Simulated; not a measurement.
# ZrGe, PBE: a self-consistent calculation at fixed positions

Program: an electronic-structure code (development build), plane waves with its own PAW datasets. The cell is a known structure type with other elements put in, at an estimated volume. It was generated, and needn't be a real material.

## Input

Lengths are in Å, energies in eV and positions fractional. Keys for the starting density, mixing and convergence are left out.

```yaml
crystal:
  lattice:
    - [0.0, 2.634779, 2.634779]
    - [2.634779, 0.0, 2.634779]
    - [2.634779, 2.634779, 0.0]
  atoms:
    - { symbol: Zr, position: [0.0, 0.0, 0.0] }
    - { symbol: Ge, position: [0.5, 0.5, 0.5] }
kpoints:
  mp_grid: { grid: [6, 6, 6], shift: [0.0, 0.0, 0.0] }
magnetization:
  spin_polarized: false
scf:
  occupations: { method: fermi_dirac }
  lower_state_search: "off"
hamiltonian:
  pseudopotentials: { kind: paw }
  xc: pbe
basis:
  ecutwfc: 420
```

## Result

- Free energy: -8480.1195 eV per cell, -4240.0598 eV per atom (its zero depends on the PAW datasets)
- Energy extrapolated to zero smearing: -8480.1118 eV per cell
- Valence electrons: 26
- k-points at the start of the run: 16
- Spin: not polarised

Electrons near each atom are the smooth valence density's integral over a sphere (radii in Å: Zr 1.40, Ge 1.40). The spheres may overlap, only waves up to 11 Å⁻¹ are summed, and the values aren't ionic charges.

| Atom | Electrons |
|---|---|
| Zr 1 | 10.27 |
| Ge 2 | 13.57 |

Long-wave Fourier components of the smooth valence density, as its integral over the cell times exp(-iG·r), in electrons:

| h k l | d, Å | Re | Im |
|---|---|---|---|
| 0 0 1 | 3.042 | -3.79 | 0.00 |
| 0 1 0 | 3.042 | -3.79 | 0.00 |
| 1 0 0 | 3.042 | -3.79 | 0.00 |
| 1 1 1 | 3.042 | -3.79 | 0.00 |
| 0 1 1 | 2.635 | 13.9 | 0.00 |
| 1 0 1 | 2.635 | 13.9 | 0.00 |
| 1 1 0 | 2.635 | 13.9 | 0.00 |
| 0 1 -1 | 1.863 | 9.56 | 0.00 |
| 1 0 -1 | 1.863 | 9.56 | 0.00 |
| 1 1 2 | 1.863 | 9.56 | 0.00 |
| 1 2 1 | 1.863 | 9.56 | 0.00 |
| 1 -1 0 | 1.863 | 9.56 | 0.00 |
| 2 1 1 | 1.863 | 9.56 | 0.00 |
| 0 1 2 | 1.589 | -4.13 | 0.00 |

This state isn't known to be the ground state.
